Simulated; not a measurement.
# BaAg3S2Te2Sb, a composed functional: a self-consistent calculation at fixed positions

Program: an electronic-structure code (development build), plane waves with its own PAW datasets. The cell is a stack of two films. It was generated, and needn't be a real material.

## Input

Lengths are in Å, energies in eV and positions fractional. Keys for the starting density, mixing and convergence are left out.

```yaml
crystal:
  lattice:
    - [4.484817, -0.093811, -0.036056]
    - [-0.093811, 4.606369, 0.034771]
    - [-0.097924, 0.094434, 12.145686]
  atoms:
    - { symbol: Ba, position: [0.75603, 0.9483, 0.181746] }
    - { symbol: Ag, position: [0.789589, 0.518245, 0.423483] }
    - { symbol: Ag, position: [0.311232, 0.005466, 0.451079] }
    - { symbol: S, position: [0.352634, 0.477011, 0.299197] }
    - { symbol: S, position: [0.278691, 0.518797, 0.060438] }
    - { symbol: Te, position: [0.567049, 0.393933, 0.863387] }
    - { symbol: Te, position: [0.965502, 0.880126, 0.627239] }
    - { symbol: Sb, position: [0.520775, 0.392531, 0.653666] }
    - { symbol: Ag, position: [0.038948, 0.901632, 0.875702] }
kpoints:
  mp_grid: { grid: [4, 4, 2], shift: [0.5, 0.0, 0.5] }
magnetization:
  spin_polarized: false
scf:
  occupations: { method: fermi_dirac }
  lower_state_search: "off"
hamiltonian:
  pseudopotentials: { kind: paw }
  xc: { exchange: { rpw86: 0.63, slater: 0.37 }, correlation: pbesol }
basis:
  ecutwfc: 420
```

## Result

- Free energy: -50718.3462 eV per cell, -5635.3718 eV per atom (its zero depends on the PAW datasets)
- Energy extrapolated to zero smearing: -50718.3032 eV per cell
- Valence electrons: 126
- k-points at the start of the run: 16
- Spin: not polarised

Electrons near each atom are the smooth valence density's integral over a sphere (radii in Å: Ba 1.40, Ag 1.40, S 1.32, Te 1.40, Sb 1.40). The spheres may overlap, only waves up to 11 Å⁻¹ are summed, and the values aren't ionic charges.

| Atom | Electrons |
|---|---|
| Ba 1 | 7.29 |
| Ag 2 | 17.98 |
| Ag 3 | 17.94 |
| S 4 | 5.19 |
| S 5 | 5.13 |
| Te 6 | 14.10 |
| Te 7 | 14.07 |
| Sb 8 | 13.11 |
| Ag 9 | 17.84 |

Long-wave Fourier components of the smooth valence density, as its integral over the cell times exp(-iG·r), in electrons:

| h k l | d, Å | Re | Im |
|---|---|---|---|
| 0 0 1 | 12.143 | -22.3 | 17.5 |
| 0 0 2 | 6.072 | 11.8 | 22.6 |
| 0 1 0 | 4.603 | 0.20 | 5.77 |
| 1 0 0 | 4.482 | -0.51 | 4.19 |
| 0 1 1 | 4.325 | 1.28 | 3.84 |
| 0 1 -1 | 4.283 | -1.02 | -3.71 |
| 1 0 -1 | 4.226 | 5.03 | -6.04 |
| 1 0 1 | 4.183 | 2.75 | 1.77 |
| 0 0 3 | 4.048 | -12.5 | 0.85 |
| 0 1 2 | 3.695 | 5.48 | -0.23 |
| 0 1 -2 | 3.642 | 4.40 | 6.92 |
| 1 0 -2 | 3.633 | 2.08 | -9.12 |
| 1 0 2 | 3.579 | 5.10 | -5.50 |
| 1 -1 0 | 3.279 | 26.0 | -48.0 |

This state isn't known to be the ground state.
